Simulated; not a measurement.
# Rh4Lu2, PBE: a self-consistent calculation at fixed positions

Program: an electronic-structure code (development build), plane waves with its own PAW datasets. The cell is strained, with displaced atoms. It was generated, and needn't be a real material.

## Input

Lengths are in Å, energies in eV and positions fractional. Keys for the starting density, mixing and convergence are left out.

```yaml
crystal:
  lattice:
    - [0.045896, 3.538404, 3.754736]
    - [3.70907, 0.056567, 3.744065]
    - [3.754901, 3.573564, 0.010736]
  atoms:
    - { symbol: Rh, position: [0.618898, 0.633069, 0.615847] }
    - { symbol: Rh, position: [0.116259, 0.631384, 0.612221] }
    - { symbol: Rh, position: [0.620583, 0.621131, 0.12414] }
    - { symbol: Rh, position: [0.625247, 0.113459, 0.63495] }
    - { symbol: Lu, position: [0.0007, 0.988563, 0.002605] }
    - { symbol: Lu, position: [0.273392, 0.231719, 0.261101] }
kpoints:
  mp_grid: { grid: [4, 4, 4], shift: [0.5, 0.0, 0.5] }
magnetization:
  spin_polarized: false
scf:
  occupations: { method: fermi_dirac, width: 0.0144 }
  lower_state_search: "off"
hamiltonian:
  pseudopotentials: { kind: paw }
  xc: pbe
basis:
  ecutwfc: 420
```

## Result

- Free energy: -55080.3680 eV per cell, -9180.0613 eV per atom (its zero depends on the PAW datasets)
- Energy extrapolated to zero smearing: -55080.3679 eV per cell
- Valence electrons: 118
- k-points at the start of the run: 32
- Spin: not polarised

Electrons near each atom are the smooth valence density's integral over a sphere (radii in Å: Rh 1.40, Lu 1.40). The spheres may overlap, only waves up to 11 Å⁻¹ are summed, and the values aren't ionic charges.

| Atom | Electrons |
|---|---|
| Rh 1 | 16.58 |
| Rh 2 | 16.59 |
| Rh 3 | 16.56 |
| Rh 4 | 16.60 |
| Lu 5 | 23.04 |
| Lu 6 | 23.04 |

Long-wave Fourier components of the smooth valence density, as the integral over the cell of the density times exp(-iG·r), in electrons:

| h k l | d, Å | Re | Im |
|---|---|---|---|
| 1 1 1 | 4.267 | 4.52 | 1.20 |
| 0 0 1 | 4.250 | -0.68 | -2.36 |
| 1 0 0 | 4.194 | -1.71 | -1.33 |
| 0 1 0 | 4.177 | 4.92 | 1.54 |
| 1 1 0 | 3.744 | -0.61 | 1.89 |
| 0 1 1 | 3.708 | 0.08 | 0.20 |
| 1 0 1 | 3.527 | -1.21 | 3.60 |
| 1 0 -1 | 2.635 | 31.5 | -0.60 |
| 1 2 1 | 2.635 | 31.4 | 2.74 |
| 1 1 2 | 2.588 | 30.8 | -2.56 |
| 2 1 1 | 2.575 | 30.6 | -4.44 |
| 0 1 -1 | 2.560 | 30.5 | 0.69 |
| 1 -1 0 | 2.524 | 30.0 | -4.49 |
| 2 2 1 | 2.252 | 23.8 | -22.8 |

This state isn't known to be the ground state.
